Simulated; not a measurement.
# YbGe2Al2, a composed functional: a self-consistent calculation at fixed positions

Program: an electronic-structure code (development build), plane waves with its own PAW datasets. The cell is a slab in vacuum. It was generated, and needn't be a real material.

## Input

Lengths are in Å, energies in eV and positions fractional. Keys for the starting density, mixing and convergence are left out.

```yaml
crystal:
  lattice:
    - [4.341864, 0.0, 0.0]
    - [2.104628, -3.712334, 0.0]
    - [0.0, 0.0, 15.457789]
  atoms:
    - { symbol: Yb, position: [0.033108, 0.976098, 0.414994], spin: 1.0 }
    - { symbol: Ge, position: [0.309709, 0.316963, 0.271828], spin: 0.0 }
    - { symbol: Ge, position: [0.632398, 0.686506, 0.059476], spin: 0.0 }
    - { symbol: Al, position: [0.312134, 0.299641, 0.109824], spin: 0.0 }
    - { symbol: Al, position: [0.587531, 0.749419, 0.243998], spin: 0.0 }
kpoints:
  mp_grid: { grid: [5, 5, 1], shift: [0.5, 0.0, 0.0] }
magnetization:
  spin_polarized: true
scf:
  occupations: { method: fermi_dirac }
hamiltonian:
  pseudopotentials: { kind: paw }
  xc: { exchange: r2scan, correlation: pbe }
basis:
  ecutwfc: 500
```

## Result

- Free energy: -23487.1882 eV per cell, -4697.4376 eV per atom (its zero depends on the PAW datasets)
- Energy extrapolated to zero smearing: -23487.1191 eV per cell
- Valence electrons: 58
- k-points at the start of the run: 13
- Spin: collinear
- Total spin moment of the cell: about 0.3 μB

Electrons near each atom are the smooth valence density's integral over a sphere (radii in Å: Yb 1.40, Ge 1.40, Al 1.40). The spheres may overlap, only waves up to 11 Å⁻¹ are summed, and the values aren't ionic charges. The spin moments are the program's own, from other spheres that don't overlap.

| Atom | Electrons | Spin moment, μB |
|---|---|---|
| Yb 1 | 21.88 | 0.03 |
| Ge 2 | 13.24 | 0.01 |
| Ge 3 | 12.86 | 0.00 |
| Al 4 | 2.02 | 0.01 |
| Al 5 | 2.14 | 0.00 |

Long-wave Fourier components of the smooth valence density, as its integral over the cell times exp(-iG·r), in electrons:

| h k l | d, Å | Re | Im |
|---|---|---|---|
| 0 0 1 | 15.458 | -6.94 | -35.3 |
| 0 0 2 | 7.729 | 5.78 | 11.7 |
| 0 0 3 | 5.153 | 9.94 | -20.2 |
| 0 0 4 | 3.864 | 0.12 | -1.30 |
| 1 0 0 | 3.777 | 5.36 | -6.35 |
| 1 1 0 | 3.719 | 4.80 | -3.31 |
| 0 1 0 | 3.712 | 9.10 | 2.78 |
| 1 0 1 | 3.669 | -30.8 | 9.92 |
| 1 0 -1 | 3.669 | -12.7 | 12.8 |
| 1 1 1 | 3.616 | -16.0 | -7.96 |
| 1 1 -1 | 3.616 | -22.2 | -9.57 |
| 0 1 1 | 3.610 | -23.1 | 4.46 |
| 0 1 -1 | 3.610 | -14.3 | 10.6 |
| 1 0 2 | 3.393 | 17.8 | 31.8 |

This state isn't known to be the ground state.
